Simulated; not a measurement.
# Ti2Cl2O2, revPBE: a self-consistent calculation at fixed positions

Program: an electronic-structure code (development build), plane waves with its own PAW datasets. The cell matches entry 1538554 of the Crystallography Open Database, at 1.005 times its volume per atom.

## Input

Lengths are in Å, energies in eV and positions fractional. Keys for the starting density, mixing and convergence are left out.

```yaml
crystal:
  lattice:
    - [3.7967501, 0.0, 0.0]
    - [0.0, 3.38601988, 0.0]
    - [0.0, 0.0, 8.04430166]
  atoms:
    - { symbol: Ti, position: [0.0, 0.5, 0.122] }
    - { symbol: Ti, position: [0.5, 0.0, 0.878] }
    - { symbol: Cl, position: [0.0, 0.0, 0.32] }
    - { symbol: Cl, position: [0.5, 0.5, 0.68] }
    - { symbol: O, position: [0.0, 0.0, 0.935] }
    - { symbol: O, position: [0.5, 0.5, 0.065] }
kpoints:
  mp_grid: { grid: [5, 5, 3], shift: [0.5, 0.0, 0.0] }
magnetization:
  spin_polarized: false
scf:
  occupations: { method: gaussian, width: 0.1638 }
  lower_state_search: "off"
hamiltonian:
  pseudopotentials: { kind: paw }
  xc: revpbe
basis:
  ecutwfc: 420
```

## Result

- Free energy: -8315.6592 eV per cell, -1385.9432 eV per atom (its zero depends on the PAW datasets)
- Energy extrapolated to zero smearing: -8315.6161 eV per cell
- Valence electrons: 50
- k-points at the start of the run: 18
- Spin: not polarised

Electrons near each atom are the smooth valence density's integral over a sphere (radii in Å: Ti 1.40, Cl 1.28, O 0.95). The spheres may overlap, only waves up to 11 Å⁻¹ are summed, and the values aren't ionic charges.

| Atom | Electrons |
|---|---|
| Ti 1 | 11.38 |
| Ti 2 | 11.38 |
| Cl 3 | 6.33 |
| Cl 4 | 6.33 |
| O 5 | 5.75 |
| O 6 | 5.75 |

Long-wave Fourier components of the smooth valence density, as its integral over the cell times exp(-iG·r), in electrons:

| h k l | d, Å | Re | Im |
|---|---|---|---|
| 0 0 1 | 8.044 | 20.9 | 0.00 |
| 0 0 2 | 4.022 | 1.57 | 0.00 |
| 1 0 1 | 3.433 | 0.00 | -14.7 |
| 1 0 -1 | 3.433 | 0.00 | 14.7 |
| 0 1 1 | 3.121 | 0.00 | 7.21 |
| 0 1 -1 | 3.121 | 0.00 | -7.21 |
| 1 0 2 | 2.761 | 0.00 | -2.68 |
| 1 0 -2 | 2.761 | 0.00 | 2.68 |
| 0 0 3 | 2.681 | -0.33 | 0.00 |
| 0 1 2 | 2.590 | 0.00 | 22.9 |
| 0 1 -2 | 2.590 | 0.00 | -22.9 |
| 1 1 0 | 2.527 | 0.60 | 0.00 |
| 1 -1 0 | 2.527 | 0.60 | 0.00 |
| 1 1 1 | 2.411 | -3.67 | 0.00 |

This state isn't known to be the ground state.
